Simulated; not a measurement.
# O6K2MoNb, r2SCAN: a self-consistent calculation at fixed positions

Program: an electronic-structure code (development build), plane waves with its own PAW datasets. The cell is a known structure type with other elements put in, at an estimated volume. It was generated, and needn't be a real material.

## Input

Lengths are in Å, energies in eV and positions fractional. Keys for the starting density, mixing and convergence are left out.

```yaml
crystal:
  lattice:
    - [0.0, 4.11552694, 4.11552694]
    - [4.11552694, 0.0, 4.11552694]
    - [4.11552694, 4.11552694, 0.0]
  atoms:
    - { symbol: O, position: [0.736, 0.264, 0.264] }
    - { symbol: O, position: [0.264, 0.736, 0.264] }
    - { symbol: O, position: [0.264, 0.736, 0.736] }
    - { symbol: O, position: [0.736, 0.264, 0.736] }
    - { symbol: O, position: [0.264, 0.264, 0.736] }
    - { symbol: O, position: [0.736, 0.736, 0.264] }
    - { symbol: K, position: [0.25, 0.25, 0.25] }
    - { symbol: K, position: [0.75, 0.75, 0.75] }
    - { symbol: Mo, position: [0.5, 0.5, 0.5] }
    - { symbol: Nb, position: [0.0, 0.0, 0.0] }
kpoints:
  mp_grid: { grid: [4, 4, 4], shift: [0.0, 0.0, 0.0] }
magnetization:
  spin_polarized: false
scf:
  occupations: { method: fermi_dirac }
  lower_state_search: "off"
hamiltonian:
  pseudopotentials: { kind: paw }
  xc: r2scan
basis:
  ecutwfc: 500
```

## Result

- Free energy: -16035.4418 eV per cell, -1603.5442 eV per atom (its zero depends on the PAW datasets)
- Energy extrapolated to zero smearing: -16035.3900 eV per cell
- Valence electrons: 81
- k-points at the start of the run: 8
- Spin: not polarised

Electrons near each atom are the smooth valence density's integral over a sphere (radii in Å: O 0.95, K 1.40, Mo 1.40, Nb 1.40). The spheres may overlap, only waves up to 11 Å⁻¹ are summed, and the values aren't ionic charges.

| Atom | Electrons |
|---|---|
| O 1 | 5.70 |
| O 2 | 5.70 |
| O 3 | 5.70 |
| O 4 | 5.70 |
| O 5 | 5.70 |
| O 6 | 5.70 |
| K 7 | 7.87 |
| K 8 | 7.87 |
| Mo 9 | 13.44 |
| Nb 10 | 11.02 |

Long-wave Fourier components of the smooth valence density, as its integral over the cell times exp(-iG·r), in electrons:

| h k l | d, Å | Re | Im |
|---|---|---|---|
| 0 0 1 | 4.752 | -3.89 | 0.00 |
| 0 1 0 | 4.752 | -3.89 | 0.00 |
| 1 0 0 | 4.752 | -3.89 | 0.00 |
| 1 1 1 | 4.752 | -3.89 | 0.00 |
| 0 1 1 | 4.115 | 16.0 | 0.00 |
| 1 0 1 | 4.115 | 16.0 | 0.00 |
| 1 1 0 | 4.115 | 16.0 | 0.00 |
| 1 2 1 | 2.910 | 14.7 | 0.00 |
| 2 1 1 | 2.910 | 14.7 | 0.00 |
| 0 1 -1 | 2.910 | 14.7 | 0.00 |
| 1 0 -1 | 2.910 | 14.7 | 0.00 |
| 1 1 2 | 2.910 | 14.7 | 0.00 |
| 1 -1 0 | 2.910 | 14.7 | 0.00 |
| 0 1 2 | 2.482 | -0.09 | 0.00 |

This state isn't known to be the ground state.
